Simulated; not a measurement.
# Ho4O4Cl4, a composed functional: a self-consistent calculation at fixed positions

Program: an electronic-structure code (development build), plane waves with its own PAW datasets. The cell is a slab in vacuum. It was generated, and needn't be a real material.

## Input

Lengths are in Å, energies in eV and positions fractional. Keys for the starting density, mixing and convergence are left out.

```yaml
crystal:
  lattice:
    - [6.766515, 0.0, 0.0]
    - [0.000612, -3.986175, 0.0]
    - [0.0, 0.0, 20.786062]
  atoms:
    - { symbol: Ho, position: [0.166482, 0.496858, 0.144794] }
    - { symbol: Ho, position: [0.177338, 0.501529, 0.332888] }
    - { symbol: Ho, position: [0.830008, 0.995341, 0.045863] }
    - { symbol: Ho, position: [0.835306, 0.984999, 0.23857] }
    - { symbol: O, position: [0.996778, 0.997801, 0.143108] }
    - { symbol: O, position: [0.013051, 0.971554, 0.333027] }
    - { symbol: O, position: [0.001167, 0.485195, 0.045867] }
    - { symbol: O, position: [0.002914, 0.486624, 0.241858] }
    - { symbol: Cl, position: [0.63701, 0.479763, 0.142431] }
    - { symbol: Cl, position: [0.64522, 0.469625, 0.333003] }
    - { symbol: Cl, position: [0.366975, 0.000332, 0.050037] }
    - { symbol: Cl, position: [0.36556, 0.009715, 0.239456] }
kpoints:
  mp_grid: { grid: [3, 5, 1], shift: [0.0, 0.0, 0.0] }
magnetization:
  spin_polarized: false
scf:
  occupations: { method: fermi_dirac }
  lower_state_search: standard
hamiltonian:
  pseudopotentials: { kind: paw }
  xc: { exchange: r2scan, correlation: pbe }
basis:
  ecutwfc: 500
```

## Result

- Free energy: -51936.3189 eV per cell, -4328.0266 eV per atom (its zero depends on the PAW datasets)
- Energy extrapolated to zero smearing: -51935.6136 eV per cell
- Valence electrons: 136
- k-points at the start of the run: 8
- Spin: not polarised

Electrons near each atom are the smooth valence density's integral over a sphere (radii in Å: Ho 1.40, O 0.95, Cl 1.28). The spheres may overlap, only waves up to 11 Å⁻¹ are summed, and the values aren't ionic charges.

| Atom | Electrons |
|---|---|
| Ho 1 | 18.73 |
| Ho 2 | 18.80 |
| Ho 3 | 18.73 |
| Ho 4 | 18.76 |
| O 5 | 5.74 |
| O 6 | 5.66 |
| O 7 | 5.64 |
| O 8 | 5.75 |
| Cl 9 | 6.26 |
| Cl 10 | 6.23 |
| Cl 11 | 6.22 |
| Cl 12 | 6.27 |

Long-wave Fourier components of the smooth valence density, as the integral over the cell of the density times exp(-iG·r), in electrons:

| h k l | d, Å | Re | Im |
|---|---|---|---|
| 0 0 1 | 20.786 | 38.5 | -98.9 |
| 0 0 2 | 10.393 | -29.3 | -25.9 |
| 0 0 3 | 6.929 | 16.4 | -6.21 |
| 1 0 0 | 6.766 | 43.2 | -0.64 |
| 1 0 1 | 6.434 | 7.67 | -20.9 |
| 1 0 -1 | 6.434 | 17.5 | 42.3 |
| 1 0 2 | 5.671 | -2.65 | -1.32 |
| 1 0 -2 | 5.671 | -16.9 | 16.3 |
| 0 0 4 | 5.197 | -0.85 | -31.1 |
| 1 0 3 | 4.841 | -0.85 | 1.81 |
| 1 0 -3 | 4.841 | 10.5 | 4.25 |
| 0 0 5 | 4.157 | -7.17 | -2.57 |
| 1 0 4 | 4.121 | 2.48 | 18.1 |
| 1 0 -4 | 4.121 | -1.17 | 37.2 |

This state isn't known to be the ground state. Spin polarisation was switched off, and a magnetic state may lie much lower.
